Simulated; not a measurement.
# Si2YAu2, a composed functional: a self-consistent calculation at fixed positions

Program: an electronic-structure code (development build), plane waves with its own PAW datasets. The cell is a known structure type with other elements put in, then strained and with its atoms displaced. It was generated, and needn't be a real material.

## Input

Lengths are in Å, energies in eV and positions fractional. Keys for the starting density, mixing and convergence are left out.

```yaml
crystal:
  lattice:
    - [-0.003255, 4.286937, 0.001549]
    - [4.313482, -0.003255, -0.008057]
    - [2.164807, 2.139978, -5.179319]
  atoms:
    - { symbol: Si, position: [0.407069, 0.3997, 0.203737] }
    - { symbol: Si, position: [0.626463, 0.608344, 0.766191] }
    - { symbol: "Y", position: [0.008573, 0.979723, 0.001193] }
    - { symbol: Au, position: [0.736705, 0.222939, 0.507343] }
    - { symbol: Au, position: [0.245415, 0.726112, 0.50618] }
kpoints:
  mp_grid: { grid: [5, 5, 4], shift: [0.5, 0.0, 0.0] }
magnetization:
  spin_polarized: false
scf:
  occupations: { method: fermi_dirac }
  lower_state_search: "off"
hamiltonian:
  pseudopotentials: { kind: paw }
  xc: { exchange: pbe, correlation: lda }
basis:
  ecutwfc: 420
```

## Result

- Free energy: -31678.9240 eV per cell, -6335.7848 eV per atom (its zero depends on the PAW datasets)
- Energy extrapolated to zero smearing: -31678.8999 eV per cell
- Valence electrons: 57
- k-points at the start of the run: 51
- Spin: not polarised

Electrons near each atom are the smooth valence density's integral over a sphere (radii in Å: Si 1.40, Y 1.40, Au 1.40). The spheres may overlap, only waves up to 11 Å⁻¹ are summed, and the values aren't ionic charges.

| Atom | Electrons |
|---|---|
| Si 1 | 3.53 |
| Si 2 | 3.69 |
| Y 3 | 8.79 |
| Au 4 | 18.03 |
| Au 5 | 18.03 |

Long-wave Fourier components of the smooth valence density, as its integral over the cell times exp(-iG·r), in electrons:

| h k l | d, Å | Re | Im |
|---|---|---|---|
| 0 0 1 | 5.176 | -22.7 | 1.40 |
| 0 1 1 | 3.987 | 3.63 | 0.61 |
| 0 1 0 | 3.976 | 3.92 | 0.99 |
| 1 0 0 | 3.962 | 2.99 | -0.11 |
| 1 0 1 | 3.960 | 4.40 | -0.37 |
| 1 -1 0 | 3.043 | -16.2 | 1.33 |
| 1 1 1 | 3.038 | -15.9 | -3.88 |
| 0 1 2 | 2.700 | 5.30 | 0.65 |
| 0 1 -1 | 2.690 | 4.82 | 0.49 |
| 1 0 -1 | 2.689 | 5.83 | -0.27 |
| 1 0 2 | 2.687 | 4.75 | -0.24 |
| 1 -1 -1 | 2.627 | 25.2 | -2.07 |
| 1 1 2 | 2.623 | 25.0 | 2.97 |
| 1 -1 1 | 2.620 | 25.0 | -3.82 |

This state isn't known to be the ground state.
